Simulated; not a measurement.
# Rh2Co2S4, BLYP: a self-consistent calculation at fixed positions

Program: an electronic-structure code (development build), plane waves with its own PAW datasets. The cell is a known structure type with other elements put in, at an estimated volume. It was generated, and needn't be a real material.

## Input

Lengths are in Å, energies in eV and positions fractional. Keys for the starting density, mixing and convergence are left out.

```yaml
crystal:
  lattice:
    - [4.16462015, 0.0, 0.0]
    - [0.0, 8.13890461, 0.0]
    - [-0.03123684, 0.0, 4.16177023]
  atoms:
    - { symbol: Rh, position: [0.75, 0.1976, 0.75] }
    - { symbol: Rh, position: [0.25, 0.8024, 0.25] }
    - { symbol: Co, position: [0.75, 0.5938, 0.75] }
    - { symbol: Co, position: [0.25, 0.4062, 0.25] }
    - { symbol: S, position: [0.75, 0.849, 0.75] }
    - { symbol: S, position: [0.25, 0.151, 0.25] }
    - { symbol: S, position: [0.75, 0.5, 0.25] }
    - { symbol: S, position: [0.25, 0.5, 0.75] }
kpoints:
  mp_grid: { grid: [4, 3, 4], shift: [0.5, 0.0, 0.5] }
magnetization:
  spin_polarized: false
scf:
  occupations: { method: fermi_dirac, width: 0.0745 }
  lower_state_search: "off"
hamiltonian:
  pseudopotentials: { kind: paw }
  xc: blyp
basis:
  ecutwfc: 420
```

## Result

- Free energy: -26726.2435 eV per cell, -3340.7804 eV per atom (its zero depends on the PAW datasets)
- Energy extrapolated to zero smearing: -26726.1584 eV per cell
- Valence electrons: 92
- k-points at the start of the run: 16
- Spin: not polarised

Electrons near each atom are the smooth valence density's integral over a sphere (radii in Å: Rh 1.40, Co 1.39, S 1.32). The spheres may overlap, only waves up to 11 Å⁻¹ are summed, and the values aren't ionic charges.

| Atom | Electrons |
|---|---|
| Rh 1 | 15.69 |
| Rh 2 | 15.69 |
| Co 3 | 17.42 |
| Co 4 | 17.42 |
| S 5 | 5.23 |
| S 6 | 5.23 |
| S 7 | 5.62 |
| S 8 | 5.62 |

Long-wave Fourier components of the smooth valence density, as its integral over the cell times exp(-iG·r), in electrons:

| h k l | d, Å | Re | Im |
|---|---|---|---|
| 0 1 0 | 8.139 | -21.0 | 0.00 |
| 0 2 0 | 4.069 | -4.57 | 0.00 |
| 1 1 0 | 3.707 | 2.47 | 0.00 |
| 1 -1 0 | 3.707 | -2.47 | 0.00 |
| 0 1 1 | 3.705 | 2.47 | 0.00 |
| 0 1 -1 | 3.705 | -2.47 | 0.00 |
| 1 0 -1 | 2.955 | 46.0 | 0.00 |
| 1 0 1 | 2.933 | -45.8 | 0.00 |
| 1 2 0 | 2.911 | 31.2 | 0.00 |
| 1 -2 0 | 2.911 | -31.2 | 0.00 |
| 0 2 1 | 2.910 | 31.1 | 0.00 |
| 0 2 -1 | 2.910 | -31.1 | 0.00 |
| 1 1 -1 | 2.777 | -6.55 | 0.00 |
| 1 -1 -1 | 2.777 | -6.55 | 0.00 |

This state isn't known to be the ground state.
